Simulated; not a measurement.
# LuBi2O4Br, Hartree-Fock: a self-consistent calculation at fixed positions

Program: an electronic-structure code (development build), plane waves with its own PAW datasets. The cell is strained, with displaced atoms. It was generated, and needn't be a real material.

## Input

Lengths are in Å, energies in eV and positions fractional. Keys for the starting density, mixing and convergence are left out.

```yaml
crystal:
  lattice:
    - [3.909342, 0.032096, -0.14118]
    - [0.032096, 3.973648, -0.050074]
    - [-0.335234, -0.118902, 9.125106]
  atoms:
    - { symbol: Lu, position: [0.995166, 0.997196, 0.9954] }
    - { symbol: Bi, position: [0.505571, 0.517892, 0.731794] }
    - { symbol: Bi, position: [0.511168, 0.500559, 0.266099] }
    - { symbol: O, position: [0.504379, 0.996388, 0.85746] }
    - { symbol: O, position: [0.986047, 0.509527, 0.851915] }
    - { symbol: O, position: [0.501454, 0.002431, 0.143957] }
    - { symbol: O, position: [0.998721, 0.486338, 0.15049] }
    - { symbol: Br, position: [0.991836, 0.008605, 0.502456] }
kpoints:
  mp_grid: { grid: [3, 3, 1], shift: [0, 0, 0] }
magnetization:
  spin_polarized: false
scf:
  occupations: { method: fermi_dirac }
hamiltonian:
  pseudopotentials: { kind: paw }
  xc: hf
basis:
  ecutwfc: 420
```

## Result

The hybrid ran on the mesh above. Its free energy and density were then corrected to a 5×5×2 mesh, by adding the change that a PBE run showed between the two meshes.

- Free energy: -44116.1585 eV per cell, -5514.5198 eV per atom (its zero depends on the PAW datasets)
- Valence electrons: 86
- k-points at the start of the run: 5
- Spin: not polarised

Electrons near each atom are the smooth valence density's integral over a sphere (radii in Å: Lu 1.40, Bi 1.40, O 0.95, Br 1.40). The spheres may overlap, only waves up to 11 Å⁻¹ are summed, and the values aren't ionic charges.

| Atom | Electrons |
|---|---|
| Lu 1 | 22.71 |
| Bi 2 | 12.55 |
| Bi 3 | 12.53 |
| O 4 | 5.85 |
| O 5 | 5.85 |
| O 6 | 5.83 |
| O 7 | 5.83 |
| Br 8 | 6.18 |

Long-wave Fourier components of the smooth valence density, as its integral over the cell times exp(-iG·r), in electrons:

| h k l | d, Å | Re | Im |
|---|---|---|---|
| 0 0 1 | 9.105 | 28.5 | 0.65 |
| 0 0 2 | 4.553 | -1.30 | 0.82 |
| 0 1 0 | 3.972 | 4.37 | 1.14 |
| 1 0 0 | 3.901 | 4.28 | 2.50 |
| 1 0 -1 | 3.684 | 16.9 | 0.12 |
| 0 1 -1 | 3.674 | 19.2 | -0.31 |
| 0 1 1 | 3.608 | 15.7 | 1.06 |
| 1 0 1 | 3.495 | 16.6 | 1.26 |
| 1 0 -2 | 3.074 | 35.9 | -1.38 |
| 0 0 3 | 3.035 | 2.11 | 2.06 |
| 0 1 -2 | 3.030 | 36.9 | -1.73 |
| 0 1 2 | 2.957 | 34.8 | 0.37 |
| 1 0 2 | 2.862 | 32.6 | 0.81 |
| 1 1 0 | 2.804 | 15.7 | -1.21 |

This state isn't known to be the ground state.
